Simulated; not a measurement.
# Rh2LaSi2, PBE with spin-orbit coupling: a self-consistent calculation at fixed positions

Program: an electronic-structure code (development build), plane waves with its own PAW datasets. The cell is a known structure type with other elements put in, then strained and with its atoms displaced. It was generated, and needn't be a real material.

## Input

Lengths are in Å, energies in eV and positions fractional. Keys for the starting density, mixing and convergence are left out.

```yaml
crystal:
  lattice:
    - [-0.183653, 4.285068, -0.185482]
    - [4.378604, -0.183653, -0.041992]
    - [2.147102, 2.269913, -5.105036]
  atoms:
    - { symbol: Rh, position: [0.642704, 0.208981, 0.528955], spin: 1, spin_axis: [0.35873, 0.37925, -0.85293] }
    - { symbol: Rh, position: [0.245576, 0.778303, 0.482678], spin: 1, spin_axis: [0.35873, 0.37925, -0.85293] }
    - { symbol: La, position: [0.99754, 0.947432, 0.0424] }
    - { symbol: Si, position: [0.40468, 0.415474, 0.266566] }
    - { symbol: Si, position: [0.63012, 0.548935, 0.769971] }
kpoints:
  mp_grid: { grid: [5, 5, 4], shift: [0.0, 0.0, 0.0] }
magnetization:
  noncollinear: true
  spin_orbit: true
scf:
  occupations: { method: fermi_dirac, width: 0.057 }
hamiltonian:
  pseudopotentials: { kind: paw_fr }
  xc: pbe
basis:
  ecutwfc: 420
```

## Result

- Free energy: -20339.7233 eV per cell, -4067.9447 eV per atom (its zero depends on the PAW datasets)
- Energy extrapolated to zero smearing: -20339.7037 eV per cell
- Valence electrons: 53
- k-points at the start of the run: 100
- Spin: spinor wavefunctions, with every site's spin moment under 0.01 μB

Electrons near each atom are the smooth valence density's integral over a sphere (radii in Å: Rh 1.40, La 1.40, Si 1.40). The spheres may overlap, only waves up to 11 Å⁻¹ are summed, and the values aren't ionic charges.

| Atom | Electrons |
|---|---|
| Rh 1 | 16.50 |
| Rh 2 | 16.44 |
| La 3 | 8.28 |
| Si 4 | 3.87 |
| Si 5 | 3.48 |

Long-wave Fourier components of the smooth valence density, as its integral over the cell times exp(-iG·r), in electrons:

| h k l | d, Å | Re | Im |
|---|---|---|---|
| 0 0 1 | 4.976 | -21.1 | -0.93 |
| 1 0 1 | 4.049 | 7.71 | 0.53 |
| 0 1 1 | 4.035 | 2.53 | 0.41 |
| 0 1 0 | 3.962 | 7.66 | 1.76 |
| 1 0 0 | 3.798 | -4.69 | -2.41 |
| 1 -1 0 | 3.190 | -14.7 | -8.86 |
| 1 1 1 | 2.926 | -12.6 | -6.72 |
| 1 -1 1 | 2.745 | 22.2 | 3.40 |
| 1 0 2 | 2.737 | 3.41 | -2.24 |
| 0 1 2 | 2.674 | 3.00 | -0.76 |
| 1 -1 -1 | 2.629 | 19.9 | 6.20 |
| 1 1 2 | 2.612 | 19.7 | 5.31 |
| 0 1 -1 | 2.610 | -3.67 | 1.32 |
| 1 0 -1 | 2.512 | 10.8 | 3.79 |

This state isn't known to be the ground state.
